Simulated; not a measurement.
# PtMg, r2SCAN: a self-consistent calculation at fixed positions

Program: an electronic-structure code (development build), plane waves with its own PAW datasets. The cell is a known structure type with other elements put in, at an estimated volume, with no exact symmetry. It was generated, and needn't be a real material.

## Input

Lengths are in Å, energies in eV and positions fractional. Keys for the starting density, mixing and convergence are left out.

```yaml
crystal:
  lattice:
    - [3.21618711, 0.04827538, -0.01935478]
    - [0.04827538, 3.24994336, -0.11416114]
    - [-0.01935478, -0.11416114, 3.29067825]
  atoms:
    - { symbol: Pt, position: [0.513581, 0.530649, 0.490948] }
    - { symbol: Mg, position: [0.997898, 0.998117, 0.010926] }
kpoints:
  mp_grid: { grid: [6, 6, 6], shift: [0.0, 0.5, 0.0] }
magnetization:
  spin_polarized: false
scf:
  occupations: { method: fermi_dirac }
  lower_state_search: "off"
hamiltonian:
  pseudopotentials: { kind: paw }
  xc: r2scan
basis:
  ecutwfc: 500
```

## Result

- Free energy: -14464.7699 eV per cell, -7232.3850 eV per atom (its zero depends on the PAW datasets)
- Energy extrapolated to zero smearing: -14464.7557 eV per cell
- Valence electrons: 28
- k-points at the start of the run: 108
- Spin: not polarised

Electrons near each atom are the smooth valence density's integral over a sphere (radii in Å: Pt 1.40, Mg 1.40). The spheres may overlap, only waves up to 11 Å⁻¹ are summed, and the values aren't ionic charges.

| Atom | Electrons |
|---|---|
| Pt 1 | 16.92 |
| Mg 2 | 9.12 |

Long-wave Fourier components of the smooth valence density, as its integral over the cell times exp(-iG·r), in electrons:

| h k l | d, Å | Re | Im |
|---|---|---|---|
| 0 0 1 | 3.284 | -4.40 | -1.19 |
| 0 1 0 | 3.243 | -4.11 | 2.35 |
| 1 0 0 | 3.215 | -4.23 | 1.10 |
| 0 1 -1 | 2.392 | 14.5 | -1.56 |
| 1 1 0 | 2.317 | 14.0 | -2.05 |
| 1 0 -1 | 2.309 | 14.1 | -0.62 |
| 1 0 1 | 2.286 | 14.1 | -0.57 |
| 1 -1 0 | 2.251 | 13.8 | 0.83 |
| 0 1 1 | 2.232 | 13.6 | -1.37 |
| 1 1 -1 | 1.947 | -0.10 | 2.53 |
| 1 -1 1 | 1.893 | -0.13 | -1.31 |
| 1 1 1 | 1.845 | 0.12 | 0.96 |
| 1 -1 -1 | 1.822 | 0.08 | 0.11 |
| 0 0 2 | 1.642 | 9.13 | -0.21 |

This state isn't known to be the ground state.
